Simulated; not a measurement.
# Li3PrBi2, r2SCAN: a self-consistent calculation at fixed positions

Program: an electronic-structure code (development build), plane waves with its own PAW datasets. The cell is disordered. It was generated, and needn't be a real material.

## Input

Lengths are in Å, energies in eV and positions fractional. Keys for the starting density, mixing and convergence are left out.

```yaml
crystal:
  lattice:
    - [5.125796, -0.529411, -0.249528]
    - [-0.08703, 5.125602, -0.060327]
    - [0.352953, 0.033128, 5.513939]
  atoms:
    - { symbol: Li, position: [0.013456, 0.446371, 0.918429] }
    - { symbol: Li, position: [0.512559, 0.266383, 0.967887] }
    - { symbol: Li, position: [0.435485, 0.741569, 0.760842] }
    - { symbol: Pr, position: [0.966212, 0.972845, 0.558032] }
    - { symbol: Bi, position: [0.449659, 0.813888, 0.245509] }
    - { symbol: Bi, position: [0.512943, 0.326824, 0.467879] }
kpoints:
  mp_grid: { grid: [4, 4, 3], shift: [0.0, 0.5, 0.0] }
magnetization:
  spin_polarized: false
scf:
  occupations: { method: gaussian, width: 0.1157 }
  lower_state_search: standard
hamiltonian:
  pseudopotentials: { kind: paw }
  xc: r2scan
basis:
  ecutwfc: 500
```

## Result

- Free energy: -32384.3864 eV per cell, -5397.3977 eV per atom (its zero depends on the PAW datasets)
- Energy extrapolated to zero smearing: -32384.3268 eV per cell
- Valence electrons: 52
- k-points at the start of the run: 24
- Spin: not polarised

Electrons near each atom are the smooth valence density's integral over a sphere (radii in Å: Li 1.40, Pr 1.40, Bi 1.40). The spheres may overlap, only waves up to 11 Å⁻¹ are summed, and the values aren't ionic charges.

| Atom | Electrons |
|---|---|
| Li 1 | 2.52 |
| Li 2 | 2.75 |
| Li 3 | 2.86 |
| Pr 4 | 10.47 |
| Bi 5 | 13.08 |
| Bi 6 | 13.08 |

Long-wave Fourier components of the smooth valence density, as its integral over the cell times exp(-iG·r), in electrons:

| h k l | d, Å | Re | Im |
|---|---|---|---|
| 0 0 1 | 5.525 | -16.0 | -6.95 |
| 1 0 0 | 5.122 | -16.1 | -1.73 |
| 0 1 0 | 5.090 | 5.70 | 1.16 |
| 1 -1 0 | 3.846 | 2.18 | -0.58 |
| 1 0 1 | 3.782 | -0.37 | 10.1 |
| 0 1 -1 | 3.753 | -9.62 | 6.72 |
| 0 1 1 | 3.734 | 1.56 | 3.58 |
| 1 0 -1 | 3.730 | 4.69 | -14.7 |
| 1 1 0 | 3.413 | 9.51 | 0.76 |
| 1 -1 1 | 3.178 | -7.52 | 12.0 |
| 1 -1 -1 | 3.136 | -13.2 | 0.98 |
| 1 1 1 | 2.911 | -15.3 | -5.62 |
| 1 1 -1 | 2.896 | -4.23 | -8.69 |
| 0 0 2 | 2.762 | 3.96 | 1.44 |

This state isn't known to be the ground state.
